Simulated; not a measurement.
# Sr3P2O8, PBE: a self-consistent calculation at fixed positions

Program: an electronic-structure code (development build), plane waves with its own PAW datasets. The cell is strained, with displaced atoms. It was generated, and needn't be a real material.

## Input

Lengths are in Å, energies in eV and positions fractional. Keys for the starting density, mixing and convergence are left out.

```yaml
crystal:
  lattice:
    - [2.627546, 4.616939, -0.021415]
    - [-2.654967, 4.632771, -0.118584]
    - [0.128083, -3.182177, 6.657075]
  atoms:
    - { symbol: Sr, position: [0.983018, 0.970713, 0.999349] }
    - { symbol: Sr, position: [0.778994, 0.794097, 0.378114] }
    - { symbol: Sr, position: [0.224739, 0.19757, 0.618136] }
    - { symbol: P, position: [0.61448, 0.567576, 0.766143] }
    - { symbol: P, position: [0.38726, 0.420218, 0.226454] }
    - { symbol: O, position: [0.628311, 0.715102, 0.01428] }
    - { symbol: O, position: [0.313554, 0.32385, 0.979005] }
    - { symbol: O, position: [0.722791, 0.27158, 0.701913] }
    - { symbol: O, position: [0.713956, 0.730954, 0.705901] }
    - { symbol: O, position: [0.242056, 0.743054, 0.704721] }
    - { symbol: O, position: [0.308708, 0.724398, 0.29837] }
    - { symbol: O, position: [0.744663, 0.309082, 0.311891] }
    - { symbol: O, position: [0.264846, 0.2487, 0.282846] }
kpoints:
  mp_grid: { grid: [4, 4, 3], shift: [0.5, 0.0, 0.0] }
magnetization:
  spin_polarized: false
scf:
  occupations: { method: methfessel_paxton, width: 0.0103 }
  lower_state_search: "off"
hamiltonian:
  pseudopotentials: { kind: paw }
  xc: pbe
basis:
  ecutwfc: 420
```

## Result

- Free energy: -16696.4108 eV per cell, -1284.3393 eV per atom (its zero depends on the PAW datasets)
- Energy extrapolated to zero smearing: -16696.4108 eV per cell
- Valence electrons: 88
- k-points at the start of the run: 24
- Spin: not polarised

Electrons near each atom are the smooth valence density's integral over a sphere (radii in Å: Sr 1.40, P 1.39, O 0.95). The spheres may overlap, only waves up to 11 Å⁻¹ are summed, and the values aren't ionic charges.

| Atom | Electrons |
|---|---|
| Sr 1 | 8.08 |
| Sr 2 | 8.10 |
| Sr 3 | 8.09 |
| P 4 | 10.41 |
| P 5 | 9.77 |
| O 6 | 5.78 |
| O 7 | 5.80 |
| O 8 | 6.18 |
| O 9 | 6.00 |
| O 10 | 5.80 |
| O 11 | 6.13 |
| O 12 | 5.85 |
| O 13 | 5.85 |

Long-wave Fourier components of the smooth valence density, as the integral over the cell of the density times exp(-iG·r), in electrons:

| h k l | d, Å | Re | Im |
|---|---|---|---|
| 0 0 1 | 6.605 | -1.17 | 0.26 |
| 1 1 -1 | 4.532 | -2.50 | 1.92 |
| 1 0 0 | 4.474 | -5.68 | -0.23 |
| 0 1 0 | 4.431 | -2.51 | 1.97 |
| 0 1 -1 | 4.245 | 3.80 | 0.69 |
| 1 1 0 | 4.142 | 0.91 | -2.20 |
| 1 0 -1 | 4.128 | 3.28 | -1.91 |
| 1 1 -2 | 3.432 | -4.99 | 2.91 |
| 1 0 1 | 3.389 | -3.87 | -0.54 |
| 0 0 2 | 3.302 | -12.2 | 0.47 |
| 0 1 1 | 3.293 | -2.32 | 2.20 |
| 0 1 -2 | 3.072 | 10.6 | 1.97 |
| 1 0 -2 | 2.971 | 9.61 | 0.18 |
| 1 1 1 | 2.965 | 5.39 | 2.97 |

This state isn't known to be the ground state.
